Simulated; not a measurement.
# Mn2Te2Li2, a composed functional: a self-consistent calculation at fixed positions

Program: an electronic-structure code (development build), plane waves with its own PAW datasets. The cell is a known structure type with other elements put in, then strained and with its atoms displaced. It was generated, and needn't be a real material.

## Input

Lengths are in Å, energies in eV and positions fractional. Keys for the starting density, mixing and convergence are left out.

```yaml
crystal:
  lattice:
    - [4.621267, 0.02168, -0.049292]
    - [0.02168, 4.428019, -0.021809]
    - [-0.071045, -0.031433, 6.826367]
  atoms:
    - { symbol: Mn, position: [0.957098, 0.986428, 0.006686], spin: 4.5 }
    - { symbol: Mn, position: [0.43586, 0.484504, 0.011732], spin: -4.5 }
    - { symbol: Te, position: [0.997476, 0.480908, 0.720967] }
    - { symbol: Te, position: [0.460579, 0.027647, 0.266431] }
    - { symbol: Li, position: [0.03445, 0.943424, 0.517329] }
    - { symbol: Li, position: [0.510241, 0.483854, 0.505738] }
kpoints:
  mp_grid: { grid: [2, 2, 2], shift: [0, 0, 0] }
magnetization:
  spin_polarized: true
scf:
  occupations: { method: fermi_dirac }
hamiltonian:
  pseudopotentials: { kind: paw }
  xc:
    exchange: pbe
    correlation: pbe
    exx: { coeff: 0.479, omega: 0.137 }
basis:
  ecutwfc: 420
```

## Result

The hybrid ran on the mesh above. Its free energy and density were then corrected to a 4×4×3 mesh, by adding the change that a PBE run showed between the two meshes.

- Free energy: -22186.0426 eV per cell, -3697.6738 eV per atom (its zero depends on the PAW datasets)
- Valence electrons: 68
- k-points at the start of the run: 8
- Spin: collinear
- Total spin moment of the cell: about 0.3 μB

Electrons near each atom are the smooth valence density's integral over a sphere (radii in Å: Mn 1.40, Te 1.40, Li 1.40). The spheres may overlap, only waves up to 11 Å⁻¹ are summed, and the values aren't ionic charges. The spin moments are the program's own, from other spheres that don't overlap.

| Atom | Electrons | Spin moment, μB |
|---|---|---|
| Mn 1 | 13.75 | 4.79 |
| Mn 2 | 13.83 | -4.59 |
| Te 3 | 14.26 | 0.02 |
| Te 4 | 14.26 | 0.00 |
| Li 5 | 2.80 | 0.03 |
| Li 6 | 2.75 | -0.03 |

Long-wave Fourier components of the smooth valence density, as its integral over the cell times exp(-iG·r), in electrons:

| h k l | d, Å | Re | Im |
|---|---|---|---|
| 0 0 1 | 6.825 | 18.1 | -1.38 |
| 1 0 0 | 4.620 | 0.90 | -4.79 |
| 0 1 0 | 4.428 | -0.26 | -3.19 |
| 1 0 -1 | 3.864 | 2.73 | -23.4 |
| 1 0 1 | 3.789 | -3.42 | 21.4 |
| 0 1 -1 | 3.731 | 1.76 | 21.0 |
| 0 1 1 | 3.699 | 0.27 | -21.2 |
| 0 0 2 | 3.413 | 5.71 | -4.77 |
| 1 1 0 | 3.212 | 3.24 | 7.10 |
| 1 -1 0 | 3.182 | 5.08 | 0.75 |
| 1 1 -1 | 2.930 | 16.4 | 8.98 |
| 1 -1 -1 | 2.892 | 22.9 | 7.89 |
| 1 1 1 | 2.883 | 18.2 | 7.63 |
| 1 -1 1 | 2.875 | 14.4 | 4.78 |

This state isn't known to be the ground state.
